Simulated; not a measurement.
# ScBa2OsO6, r2SCAN: a self-consistent calculation at fixed positions

Program: an electronic-structure code (development build), plane waves with its own PAW datasets. The cell is a known structure type with other elements put in, at an estimated volume. It was generated, and needn't be a real material.

## Input

Lengths are in Å, energies in eV and positions fractional. Keys for the starting density, mixing and convergence are left out.

```yaml
crystal:
  lattice:
    - [0.0, 4.121436, 4.121436]
    - [4.121436, 0.0, 4.121436]
    - [4.121436, 4.121436, 0.0]
  atoms:
    - { symbol: Sc, position: [0.5, 0.5, 0.5] }
    - { symbol: Ba, position: [0.25, 0.25, 0.25] }
    - { symbol: Ba, position: [0.75, 0.75, 0.75] }
    - { symbol: Os, position: [0.0, 0.0, 0.0] }
    - { symbol: O, position: [0.767, 0.233, 0.233] }
    - { symbol: O, position: [0.233, 0.767, 0.233] }
    - { symbol: O, position: [0.233, 0.767, 0.767] }
    - { symbol: O, position: [0.767, 0.233, 0.767] }
    - { symbol: O, position: [0.233, 0.233, 0.767] }
    - { symbol: O, position: [0.767, 0.767, 0.233] }
kpoints:
  mp_grid: { grid: [4, 4, 4], shift: [0.0, 0.0, 0.0] }
magnetization:
  spin_polarized: false
scf:
  occupations: { method: fermi_dirac }
  lower_state_search: "off"
hamiltonian:
  pseudopotentials: { kind: paw }
  xc: r2scan
basis:
  ecutwfc: 500
```

## Result

- Free energy: -28889.8925 eV per cell, -2888.9892 eV per atom (its zero depends on the PAW datasets)
- Energy extrapolated to zero smearing: -28889.7906 eV per cell
- Valence electrons: 83
- k-points at the start of the run: 8
- Spin: not polarised

Electrons near each atom are the smooth valence density's integral over a sphere (radii in Å: Sc 1.40, Ba 1.40, Os 1.40, O 0.95). The spheres may overlap, only waves up to 11 Å⁻¹ are summed, and the values aren't ionic charges.

| Atom | Electrons |
|---|---|
| Sc 1 | 9.67 |
| Ba 2 | 7.37 |
| Ba 3 | 7.37 |
| Os 4 | 15.90 |
| O 5 | 5.75 |
| O 6 | 5.75 |
| O 7 | 5.75 |
| O 8 | 5.75 |
| O 9 | 5.75 |
| O 10 | 5.75 |

Long-wave Fourier components of the smooth valence density, as its integral over the cell times exp(-iG·r), in electrons:

| h k l | d, Å | Re | Im |
|---|---|---|---|
| 0 0 1 | 4.759 | 7.37 | 0.00 |
| 0 1 0 | 4.759 | 7.37 | 0.00 |
| 1 0 0 | 4.759 | 7.37 | 0.00 |
| 1 1 1 | 4.759 | 7.37 | 0.00 |
| 0 1 1 | 4.121 | 19.0 | 0.00 |
| 1 0 1 | 4.121 | 19.0 | 0.00 |
| 1 1 0 | 4.121 | 19.0 | 0.00 |
| 0 1 -1 | 2.914 | 12.6 | 0.00 |
| 1 0 -1 | 2.914 | 12.6 | 0.00 |
| 1 1 2 | 2.914 | 12.6 | 0.00 |
| 1 2 1 | 2.914 | 12.6 | 0.00 |
| 1 -1 0 | 2.914 | 12.6 | 0.00 |
| 2 1 1 | 2.914 | 12.6 | 0.00 |
| 0 1 2 | 2.485 | 1.12 | 0.00 |

This state isn't known to be the ground state.
